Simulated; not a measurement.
# Eu3NaSi4Mg4, PBE: a self-consistent calculation at fixed positions

Program: an electronic-structure code (development build), plane waves with its own PAW datasets. The cell is a crystal's, with a point defect. It was generated, and needn't be a real material.

## Input

Lengths are in Å, energies in eV and positions fractional. Keys for the starting density, mixing and convergence are left out.

```yaml
crystal:
  lattice:
    - [7.570266, 0.007922, -0.002734]
    - [0.004754, 4.519036, 0.008093]
    - [-0.002959, 0.014597, 8.208146]
  atoms:
    - { symbol: Eu, position: [0.018739, 0.238126, 0.680375] }
    - { symbol: Eu, position: [0.480359, 0.777152, 0.179863] }
    - { symbol: Na, position: [0.513201, 0.218297, 0.809263] }
    - { symbol: Eu, position: [0.990388, 0.74038, 0.313934] }
    - { symbol: Si, position: [0.276604, 0.246924, 0.388388] }
    - { symbol: Si, position: [0.221785, 0.745924, 0.887009] }
    - { symbol: Si, position: [0.777721, 0.242448, 0.106722] }
    - { symbol: Si, position: [0.726748, 0.745346, 0.606504] }
    - { symbol: Mg, position: [0.141525, 0.241496, 0.072932] }
    - { symbol: Mg, position: [0.339811, 0.741903, 0.572743] }
    - { symbol: Mg, position: [0.659004, 0.263629, 0.430477] }
    - { symbol: Mg, position: [0.828704, 0.753755, 0.925541] }
kpoints:
  mp_grid: { grid: [3, 4, 3], shift: [0.0, 0.0, 0.5] }
magnetization:
  spin_polarized: false
scf:
  occupations: { method: fermi_dirac }
  lower_state_search: "off"
hamiltonian:
  pseudopotentials: { kind: paw }
  xc: pbe
basis:
  ecutwfc: 420
```

## Result

- Free energy: -38008.8404 eV per cell, -3167.4034 eV per atom (its zero depends on the PAW datasets)
- Energy extrapolated to zero smearing: -38007.4987 eV per cell
- Valence electrons: 116
- k-points at the start of the run: 19
- Spin: not polarised

Electrons near each atom are the smooth valence density's integral over a sphere (radii in Å: Eu 1.40, Na 1.40, Si 1.40, Mg 1.40). The spheres may overlap, only waves up to 11 Å⁻¹ are summed, and the values aren't ionic charges.

| Atom | Electrons |
|---|---|
| Eu 1 | 14.72 |
| Eu 2 | 14.72 |
| Na 3 | 8.30 |
| Eu 4 | 14.74 |
| Si 5 | 3.24 |
| Si 6 | 3.17 |
| Si 7 | 3.21 |
| Si 8 | 3.20 |
| Mg 9 | 9.01 |
| Mg 10 | 8.97 |
| Mg 11 | 8.99 |
| Mg 12 | 8.98 |

Long-wave Fourier components of the smooth valence density, as its integral over the cell times exp(-iG·r), in electrons:

| h k l | d, Å | Re | Im |
|---|---|---|---|
| 0 0 1 | 8.208 | -3.08 | -6.02 |
| 1 0 0 | 7.570 | 7.22 | -1.11 |
| 1 0 -1 | 5.567 | -1.49 | -3.64 |
| 1 0 1 | 5.563 | -1.49 | 4.84 |
| 0 1 0 | 4.519 | 3.41 | 5.11 |
| 0 0 2 | 4.104 | -7.92 | -4.90 |
| 0 1 1 | 3.965 | 22.6 | 3.48 |
| 0 1 -1 | 3.953 | -16.8 | 1.81 |
| 1 1 0 | 3.884 | -2.16 | -5.93 |
| 1 -1 0 | 3.877 | -2.46 | 4.70 |
| 2 0 0 | 3.785 | 21.2 | -0.81 |
| 1 0 -2 | 3.609 | 13.8 | -0.69 |
| 1 0 2 | 3.607 | -18.9 | 3.93 |
| 1 1 1 | 3.514 | -15.1 | -2.47 |

This state isn't known to be the ground state.
